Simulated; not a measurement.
# O6NbDyBa2, PBE: a self-consistent calculation at fixed positions

Program: an electronic-structure code (development build), plane waves with its own PAW datasets. The cell is a known structure type with other elements put in, at an estimated volume. It was generated, and needn't be a real material.

## Input

Lengths are in Å, energies in eV and positions fractional. Keys for the starting density, mixing and convergence are left out.

```yaml
crystal:
  lattice:
    - [3.048388, 3.047938, 4.305137]
    - [3.048388, -3.047938, 4.305137]
    - [3.100687, 3.047938, -4.305137]
  atoms:
    - { symbol: O, position: [0.28, 0.582, 0.302], spin: 0.0 }
    - { symbol: O, position: [0.72, 0.418, 0.698], spin: 0.0 }
    - { symbol: Nb, position: [0.5, 0.5, 0.0], spin: 1.0 }
    - { symbol: Dy, position: [0.0, 0.5, 0.5], spin: 5.0 }
    - { symbol: Ba, position: [0.7516, 0.9953, 0.2437], spin: 0.0 }
    - { symbol: Ba, position: [0.2484, 0.0047, 0.7563], spin: 0.0 }
    - { symbol: O, position: [0.271, 0.963, 0.192], spin: 0.0 }
    - { symbol: O, position: [0.229, 0.537, 0.808], spin: 0.0 }
    - { symbol: O, position: [0.729, 0.037, 0.808], spin: 0.0 }
    - { symbol: O, position: [0.771, 0.463, 0.192], spin: 0.0 }
kpoints:
  mp_grid: { grid: [4, 4, 4], shift: [0.5, 0.5, 0.5] }
magnetization:
  spin_polarized: true
  magnetic_field: -2.86
scf:
  occupations: { method: fermi_dirac }
hamiltonian:
  pseudopotentials: { kind: paw }
  xc: pbe
basis:
  ecutwfc: 420
```

## Result

- Free energy: -30476.0062 eV per cell, -3047.6006 eV per atom (its zero depends on the PAW datasets)
- Energy extrapolated to zero smearing: -30475.9249 eV per cell
- Valence electrons: 89
- k-points at the start of the run: 22
- Spin: collinear
- Total spin moment of the cell: about -5.0 μB

Electrons near each atom are the smooth valence density's integral over a sphere (radii in Å: O 0.95, Nb 1.40, Dy 1.40, Ba 1.40). The spheres may overlap, only waves up to 11 Å⁻¹ are summed, and the values aren't ionic charges. The spin moments are the program's own, from other spheres that don't overlap.

| Atom | Electrons | Spin moment, μB |
|---|---|---|
| O 1 | 5.69 | -0.01 |
| O 2 | 5.69 | -0.01 |
| Nb 3 | 11.98 | 0.00 |
| Dy 4 | 17.78 | -4.83 |
| Ba 5 | 7.37 | 0.00 |
| Ba 6 | 7.37 | 0.00 |
| O 7 | 5.68 | -0.02 |
| O 8 | 5.68 | -0.02 |
| O 9 | 5.68 | -0.02 |
| O 10 | 5.68 | -0.02 |

Long-wave Fourier components of the smooth valence density, as the integral over the cell of the density times exp(-iG·r), in electrons:

| h k l | d, Å | Re | Im |
|---|---|---|---|
| 0 0 1 | 5.018 | -1.66 | 0.00 |
| 1 1 0 | 4.990 | 2.68 | 0.00 |
| 1 0 0 | 4.975 | 4.61 | 0.00 |
| 0 1 -1 | 4.975 | 4.61 | 0.00 |
| 0 1 0 | 4.329 | -22.3 | 0.00 |
| 1 0 1 | 4.329 | -22.3 | 0.00 |
| 1 1 -1 | 4.305 | 23.7 | 0.00 |
| 1 1 1 | 3.075 | 14.8 | 0.00 |
| 0 1 -2 | 3.059 | -17.4 | 0.00 |
| 1 0 -1 | 3.059 | -17.4 | 0.00 |
| 1 -1 1 | 3.048 | 17.3 | 0.00 |
| 2 1 0 | 3.046 | -20.7 | 0.00 |
| 1 2 -1 | 3.046 | -20.7 | 0.00 |
| 0 1 1 | 2.619 | 12.2 | 0.00 |

This state isn't known to be the ground state. An open f shell has many self-consistent states, and a run often ends in a higher one.
